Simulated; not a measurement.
# RbZn4P3, RPBE: a self-consistent calculation at fixed positions

Program: an electronic-structure code (development build), plane waves with its own PAW datasets. The cell is strained, with displaced atoms. It was generated, and needn't be a real material.

## Input

Lengths are in Å, energies in eV and positions fractional. Keys for the starting density, mixing and convergence are left out.

```yaml
crystal:
  lattice:
    - [4.058599, -0.007493, 0.002709]
    - [-0.007493, 4.065265, -0.005289]
    - [0.00672, -0.013119, 10.061026]
  atoms:
    - { symbol: Rb, position: [0.988665, 0.073386, 0.507148] }
    - { symbol: Zn, position: [0.024464, 0.558219, 0.155766] }
    - { symbol: Zn, position: [0.545192, 0.000407, 0.15323] }
    - { symbol: Zn, position: [0.022605, 0.470148, 0.835745] }
    - { symbol: Zn, position: [0.522241, 0.970207, 0.837282] }
    - { symbol: P, position: [0.460622, 0.491371, 0.304898] }
    - { symbol: P, position: [0.468979, 0.453392, 0.715087] }
    - { symbol: P, position: [0.000332, 0.964756, 0.985741] }
kpoints:
  mp_grid: { grid: [5, 5, 2], shift: [0.5, 0.0, 0.0] }
magnetization:
  spin_polarized: false
scf:
  occupations: { method: gaussian, width: 0.1869 }
  lower_state_search: "off"
hamiltonian:
  pseudopotentials: { kind: paw }
  xc: rpbe
basis:
  ecutwfc: 420
```

## Result

- Free energy: -18850.4027 eV per cell, -2356.3003 eV per atom (its zero depends on the PAW datasets)
- Energy extrapolated to zero smearing: -18850.4026 eV per cell
- Valence electrons: 72
- k-points at the start of the run: 26
- Spin: not polarised

Electrons near each atom are the smooth valence density's integral over a sphere (radii in Å: Rb 1.40, Zn 1.40, P 1.39). The spheres may overlap, only waves up to 11 Å⁻¹ are summed, and the values aren't ionic charges.

| Atom | Electrons |
|---|---|
| Rb 1 | 7.48 |
| Zn 2 | 11.31 |
| Zn 3 | 11.21 |
| Zn 4 | 11.47 |
| Zn 5 | 11.40 |
| P 6 | 4.44 |
| P 7 | 4.75 |
| P 8 | 4.69 |

Long-wave Fourier components of the smooth valence density, as its integral over the cell times exp(-iG·r), in electrons:

| h k l | d, Å | Re | Im |
|---|---|---|---|
| 0 0 1 | 10.061 | 18.7 | 1.63 |
| 0 0 2 | 5.030 | -13.2 | -0.15 |
| 0 1 0 | 4.065 | 2.66 | 0.51 |
| 1 0 0 | 4.059 | 2.94 | 0.28 |
| 0 1 -1 | 3.773 | -3.59 | 5.13 |
| 0 1 1 | 3.766 | 3.37 | 5.03 |
| 1 0 1 | 3.766 | -0.32 | 0.73 |
| 1 0 -1 | 3.762 | -2.06 | 0.61 |
| 0 0 3 | 3.354 | -34.3 | -2.33 |
| 0 1 -2 | 3.166 | 7.06 | -1.03 |
| 1 0 2 | 3.161 | 10.5 | 0.15 |
| 0 1 2 | 3.158 | 11.8 | -3.02 |
| 1 0 -2 | 3.157 | 8.01 | 1.39 |
| 1 -1 0 | 2.877 | -23.2 | 7.66 |

This state isn't known to be the ground state.
